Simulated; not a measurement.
# RuZr3, r2SCAN: a self-consistent calculation at fixed positions

Program: an electronic-structure code (development build), plane waves with its own PAW datasets. The cell is a known structure type with other elements put in, at an estimated volume. It was generated, and needn't be a real material.

## Input

Lengths are in Å, energies in eV and positions fractional. Keys for the starting density, mixing and convergence are left out.

```yaml
crystal:
  lattice:
    - [4.378405, 0.0, 0.0]
    - [0.0, 4.378405, 0.0]
    - [0.0, 0.0, 3.822235]
  atoms:
    - { symbol: Ru, position: [0.0, 0.0, 0.0] }
    - { symbol: Zr, position: [0.5, 0.5, 0.0] }
    - { symbol: Zr, position: [0.0, 0.5, 0.5] }
    - { symbol: Zr, position: [0.5, 0.0, 0.5] }
kpoints:
  mp_grid: { grid: [4, 4, 5], shift: [0.5, 0.5, 0.0] }
magnetization:
  spin_polarized: false
scf:
  occupations: { method: fermi_dirac }
  lower_state_search: "off"
hamiltonian:
  pseudopotentials: { kind: paw }
  xc: r2scan
basis:
  ecutwfc: 500
```

## Result

- Free energy: -18475.8190 eV per cell, -4618.9547 eV per atom (its zero depends on the PAW datasets)
- Energy extrapolated to zero smearing: -18475.7348 eV per cell
- Valence electrons: 52
- k-points at the start of the run: 9
- Spin: not polarised

Electrons near each atom are the smooth valence density's integral over a sphere (radii in Å: Ru 1.40, Zr 1.40). The spheres may overlap, only waves up to 11 Å⁻¹ are summed, and the values aren't ionic charges.

| Atom | Electrons |
|---|---|
| Ru 1 | 15.23 |
| Zr 2 | 10.38 |
| Zr 3 | 10.29 |
| Zr 4 | 10.29 |

Long-wave Fourier components of the smooth valence density, as its integral over the cell times exp(-iG·r), in electrons:

| h k l | d, Å | Re | Im |
|---|---|---|---|
| 0 1 0 | 4.378 | 4.10 | 0.00 |
| 1 0 0 | 4.378 | 4.10 | 0.00 |
| 0 0 1 | 3.822 | 4.10 | 0.00 |
| 1 1 0 | 3.096 | 3.86 | 0.00 |
| 1 -1 0 | 3.096 | 3.86 | 0.00 |
| 0 1 1 | 2.879 | 3.72 | 0.00 |
| 0 1 -1 | 2.879 | 3.72 | 0.00 |
| 1 0 1 | 2.879 | 3.72 | 0.00 |
| 1 0 -1 | 2.879 | 3.72 | 0.00 |
| 1 1 1 | 2.406 | 20.7 | 0.00 |
| 1 1 -1 | 2.406 | 20.7 | 0.00 |
| 1 -1 1 | 2.406 | 20.7 | 0.00 |
| 1 -1 -1 | 2.406 | 20.7 | 0.00 |
| 0 2 0 | 2.189 | 17.8 | 0.00 |

This state isn't known to be the ground state.
